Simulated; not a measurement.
# Nb2Cl2, a composed functional: a self-consistent calculation at fixed positions

Program: an electronic-structure code (development build), plane waves with its own PAW datasets. The cell is a known structure type with other elements put in, at an estimated volume. It was generated, and needn't be a real material.

## Input

Lengths are in Å, energies in eV and positions fractional. Keys for the starting density, mixing and convergence are left out.

```yaml
crystal:
  lattice:
    - [3.976674, 0.0, 0.0]
    - [-1.988337, 3.443905, 0.0]
    - [0.0, 0.0, 6.520111]
  atoms:
    - { symbol: Nb, position: [0.33333, 0.66667, 0.0] }
    - { symbol: Nb, position: [0.66666, 0.33333, 0.5] }
    - { symbol: Cl, position: [0.33333, 0.66667, 0.385] }
    - { symbol: Cl, position: [0.66666, 0.33333, 0.885] }
kpoints:
  mp_grid: { grid: [5, 5, 3], shift: [0.0, 0.0, 0.5] }
magnetization:
  spin_polarized: false
scf:
  occupations: { method: fermi_dirac }
  lower_state_search: "off"
hamiltonian:
  pseudopotentials: { kind: paw }
  xc: { exchange: { slater: 0.1, rpw86: 0.9 }, correlation: vwn5 }
basis:
  ecutwfc: 420
```

## Result

- Free energy: -11448.3649 eV per cell, -2862.0912 eV per atom (its zero depends on the PAW datasets)
- Energy extrapolated to zero smearing: -11448.2714 eV per cell
- Valence electrons: 40
- k-points at the start of the run: 10
- Spin: not polarised

Electrons near each atom are the smooth valence density's integral over a sphere (radii in Å: Nb 1.40, Cl 1.28). The spheres may overlap, only waves up to 11 Å⁻¹ are summed, and the values aren't ionic charges.

| Atom | Electrons |
|---|---|
| Nb 1 | 11.41 |
| Nb 2 | 11.41 |
| Cl 3 | 6.58 |
| Cl 4 | 6.58 |

Long-wave Fourier components of the smooth valence density, as its integral over the cell times exp(-iG·r), in electrons:

| h k l | d, Å | Re | Im |
|---|---|---|---|
| 0 1 0 | 3.444 | -11.9 | 0.00 |
| 1 0 0 | 3.444 | -11.9 | 0.00 |
| 1 -1 0 | 3.444 | -11.9 | 0.00 |
| 0 0 2 | 3.260 | 15.9 | 7.67 |
| 0 1 1 | 3.045 | 4.09 | 7.39 |
| 0 1 -1 | 3.045 | -4.09 | 7.39 |
| 1 0 1 | 3.045 | -4.09 | -7.39 |
| 1 0 -1 | 3.045 | 4.09 | -7.39 |
| 1 -1 1 | 3.045 | 4.09 | 7.39 |
| 1 -1 -1 | 3.045 | -4.09 | 7.39 |
| 0 1 2 | 2.368 | -5.39 | -2.27 |
| 0 1 -2 | 2.368 | -5.39 | 2.27 |
| 1 0 2 | 2.368 | -5.39 | -2.27 |
| 1 0 -2 | 2.368 | -5.39 | 2.27 |

This state isn't known to be the ground state.
